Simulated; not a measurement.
# BaF5Cr, B3LYP: a self-consistent calculation at fixed positions

Program: an electronic-structure code (development build), plane waves with its own PAW datasets. The cell is a crystal's, with a point defect. It was generated, and needn't be a real material.

## Input

Lengths are in Å, energies in eV and positions fractional. Keys for the starting density, mixing and convergence are left out.

```yaml
crystal:
  lattice:
    - [3.577549, 2.059846, 2.287706]
    - [-3.541721, 1.992623, 2.2923]
    - [-0.040303, -4.102369, 2.334374]
  atoms:
    - { symbol: Ba, position: [0.476566, 0.437707, 0.470485] }
    - { symbol: F, position: [0.266467, 0.908669, 0.269712] }
    - { symbol: F, position: [0.282312, 0.283636, 0.923806] }
    - { symbol: F, position: [0.895217, 0.207881, 0.316011] }
    - { symbol: F, position: [0.692141, 0.124333, 0.696147] }
    - { symbol: F, position: [0.738032, 0.75477, 0.09723] }
    - { symbol: Cr, position: [0.006424, 0.001115, 0.995929] }
kpoints:
  mp_grid: { grid: [2, 2, 2], shift: [0, 0, 0] }
magnetization:
  spin_polarized: false
scf:
  occupations: { method: fermi_dirac }
hamiltonian:
  pseudopotentials: { kind: paw }
  xc: b3lyp
total_charge: -1
basis:
  ecutwfc: 420
```

## Result

The hybrid ran on the mesh above. Its free energy and density were then corrected to a 4×4×4 mesh, by adding the change that a BLYP run showed between the two meshes.

- Free energy: -13399.3514 eV per cell, -1914.1931 eV per atom (its zero depends on the PAW datasets)
- Valence electrons: 60
- k-points at the start of the run: 8
- Spin: not polarised

Electrons near each atom are the smooth valence density's integral over a sphere (radii in Å: Ba 1.40, F 0.96, Cr 1.40). The spheres may overlap, only waves up to 11 Å⁻¹ are summed, and the values aren't ionic charges.

| Atom | Electrons |
|---|---|
| Ba 1 | 7.54 |
| F 2 | 6.86 |
| F 3 | 6.85 |
| F 4 | 6.83 |
| F 5 | 6.83 |
| F 6 | 6.86 |
| Cr 7 | 15.12 |

Long-wave Fourier components of the smooth valence density, as its integral over the cell times exp(-iG·r), in electrons:

| h k l | d, Å | Re | Im |
|---|---|---|---|
| 0 0 1 | 4.619 | 11.0 | -7.82 |
| 1 0 0 | 4.600 | 5.80 | 2.42 |
| 0 1 0 | 4.562 | 16.4 | -9.45 |
| 1 0 -1 | 3.572 | 14.1 | 2.32 |
| 1 -1 0 | 3.559 | 15.1 | 2.63 |
| 0 1 -1 | 3.514 | 2.99 | 6.74 |
| 0 1 1 | 3.031 | 16.5 | 2.12 |
| 1 0 1 | 3.016 | 8.66 | -7.32 |
| 1 1 0 | 2.992 | 10.9 | 0.06 |
| 1 -1 -1 | 2.840 | 19.5 | -1.11 |
| 1 -1 1 | 2.799 | 16.5 | -1.65 |
| 1 1 -1 | 2.786 | 8.19 | 3.79 |
| 0 0 2 | 2.309 | 2.41 | 2.23 |
| 1 1 1 | 2.305 | -15.3 | -2.68 |

This state isn't known to be the ground state.
